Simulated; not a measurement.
# BaTiO3, HSE06: a self-consistent calculation at fixed positions

Program: an electronic-structure code (development build), plane waves with its own PAW datasets. The cell matches entry 1542140 of the Crystallography Open Database, at 1.025 times its volume per atom.

## Input

Lengths are in Å, energies in eV and positions fractional. Keys for the starting density, mixing and convergence are left out.

```yaml
crystal:
  lattice:
    - [4.02859034, 0.0, 0.0]
    - [0.0, 4.02859034, 0.0]
    - [0.0, 0.0, 4.02859034]
  atoms:
    - { symbol: Ba, position: [0.0, 0.0, 0.0], spin: 0.0 }
    - { symbol: Ti, position: [0.5, 0.5, 0.5], spin: 1.0 }
    - { symbol: O, position: [0.0, 0.5, 0.5], spin: 0.0 }
    - { symbol: O, position: [0.5, 0.0, 0.5], spin: 0.0 }
    - { symbol: O, position: [0.5, 0.5, 0.0], spin: 0.0 }
kpoints:
  mp_grid: { grid: [3, 3, 3], shift: [0, 0, 0] }
magnetization:
  spin_polarized: true
scf:
  occupations: { method: gaussian, width: 0.0943 }
hamiltonian:
  pseudopotentials: { kind: paw }
  xc: hse06
basis:
  ecutwfc: 420
```

## Result

The hybrid ran on the mesh above. Its free energy and density were then corrected to a 5×5×5 mesh, by adding the change that a PBE run showed between the two meshes.

- Free energy: -10163.4195 eV per cell, -2032.6839 eV per atom (its zero depends on the PAW datasets)
- Valence electrons: 40
- k-points at the start of the run: 4
- Spin: collinear, with every site's spin moment under 0.01 μB

Electrons near each atom are the smooth valence density's integral over a sphere (radii in Å: Ba 1.40, Ti 1.40, O 0.95). The spheres may overlap, only waves up to 11 Å⁻¹ are summed, and the values aren't ionic charges.

| Atom | Electrons |
|---|---|
| Ba 1 | 7.43 |
| Ti 2 | 11.48 |
| O 3 | 5.73 |
| O 4 | 5.73 |
| O 5 | 5.73 |

Long-wave Fourier components of the smooth valence density, as its integral over the cell times exp(-iG·r), in electrons:

| h k l | d, Å | Re | Im |
|---|---|---|---|
| 0 0 1 | 4.029 | -8.47 | 0.00 |
| 0 1 0 | 4.029 | -8.47 | 0.00 |
| 1 0 0 | 4.029 | -8.47 | 0.00 |
| 0 1 1 | 2.849 | 5.48 | 0.00 |
| 0 1 -1 | 2.849 | 5.48 | 0.00 |
| 1 0 1 | 2.849 | 5.48 | 0.00 |
| 1 0 -1 | 2.849 | 5.48 | 0.00 |
| 1 1 0 | 2.849 | 5.48 | 0.00 |
| 1 -1 0 | 2.849 | 5.48 | 0.00 |
| 1 1 1 | 2.326 | 7.23 | 0.00 |
| 1 1 -1 | 2.326 | 7.23 | 0.00 |
| 1 -1 1 | 2.326 | 7.23 | 0.00 |
| 1 -1 -1 | 2.326 | 7.23 | 0.00 |
| 0 0 2 | 2.014 | 14.9 | 0.00 |

This state isn't known to be the ground state. A hybrid can settle in a wrong state on a partly filled d or f shell, so these values are doubtful.
